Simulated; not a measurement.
# Hg4Na2, PBE: a self-consistent calculation at fixed positions

Program: an electronic-structure code (development build), plane waves with its own PAW datasets. The cell is a known structure type with other elements put in, then strained and with its atoms displaced. It was generated, and needn't be a real material.

## Input

Lengths are in Å, energies in eV and positions fractional. Keys for the starting density, mixing and convergence are left out.

```yaml
crystal:
  lattice:
    - [2.269178, 4.011224, -0.041602]
    - [-2.214522, 3.979668, 0.006656]
    - [-0.07499, -0.031353, 7.031213]
  atoms:
    - { symbol: Hg, position: [0.256308, 0.372544, 0.029427] }
    - { symbol: Hg, position: [0.72371, 0.617291, 0.521394] }
    - { symbol: Hg, position: [0.359616, 0.285133, 0.477399] }
    - { symbol: Hg, position: [0.682705, 0.735658, 0.99579] }
    - { symbol: Na, position: [0.06025, 0.923089, 0.24075] }
    - { symbol: Na, position: [0.018995, 0.037875, 0.720306] }
kpoints:
  mp_grid: { grid: [5, 5, 3], shift: [0.0, 0.5, 0.5] }
magnetization:
  spin_polarized: false
scf:
  occupations: { method: fermi_dirac }
  lower_state_search: "off"
hamiltonian:
  pseudopotentials: { kind: paw }
  xc: pbe
basis:
  ecutwfc: 420
```

## Result

- Free energy: -58224.6065 eV per cell, -9704.1011 eV per atom (its zero depends on the PAW datasets)
- Energy extrapolated to zero smearing: -58224.5708 eV per cell
- Valence electrons: 98
- k-points at the start of the run: 38
- Spin: not polarised

Electrons near each atom are the smooth valence density's integral over a sphere (radii in Å: Hg 1.40, Na 1.40). The spheres may overlap, only waves up to 11 Å⁻¹ are summed, and the values aren't ionic charges.

| Atom | Electrons |
|---|---|
| Hg 1 | 19.00 |
| Hg 2 | 18.82 |
| Hg 3 | 18.81 |
| Hg 4 | 18.98 |
| Na 5 | 8.47 |
| Na 6 | 8.43 |

Long-wave Fourier components of the smooth valence density, as its integral over the cell times exp(-iG·r), in electrons:

| h k l | d, Å | Re | Im |
|---|---|---|---|
| 0 0 1 | 7.030 | -1.05 | -3.13 |
| 1 1 0 | 3.995 | -26.9 | 0.94 |
| 1 0 0 | 3.933 | -4.67 | -1.68 |
| 0 1 0 | 3.887 | -12.5 | 1.29 |
| 0 0 2 | 3.515 | 40.5 | -7.56 |
| 1 1 -1 | 3.486 | -14.8 | 3.19 |
| 1 0 -1 | 3.466 | 11.9 | -5.18 |
| 1 1 1 | 3.461 | 1.86 | 5.43 |
| 0 1 1 | 3.422 | 1.08 | 9.93 |
| 1 0 1 | 3.399 | -4.11 | -2.69 |
| 0 1 -1 | 3.381 | 1.96 | 7.31 |
| 1 0 -2 | 2.651 | -25.3 | 9.65 |
| 1 1 -2 | 2.650 | -38.4 | 3.77 |
| 1 1 2 | 2.628 | -43.0 | 1.91 |

This state isn't known to be the ground state.
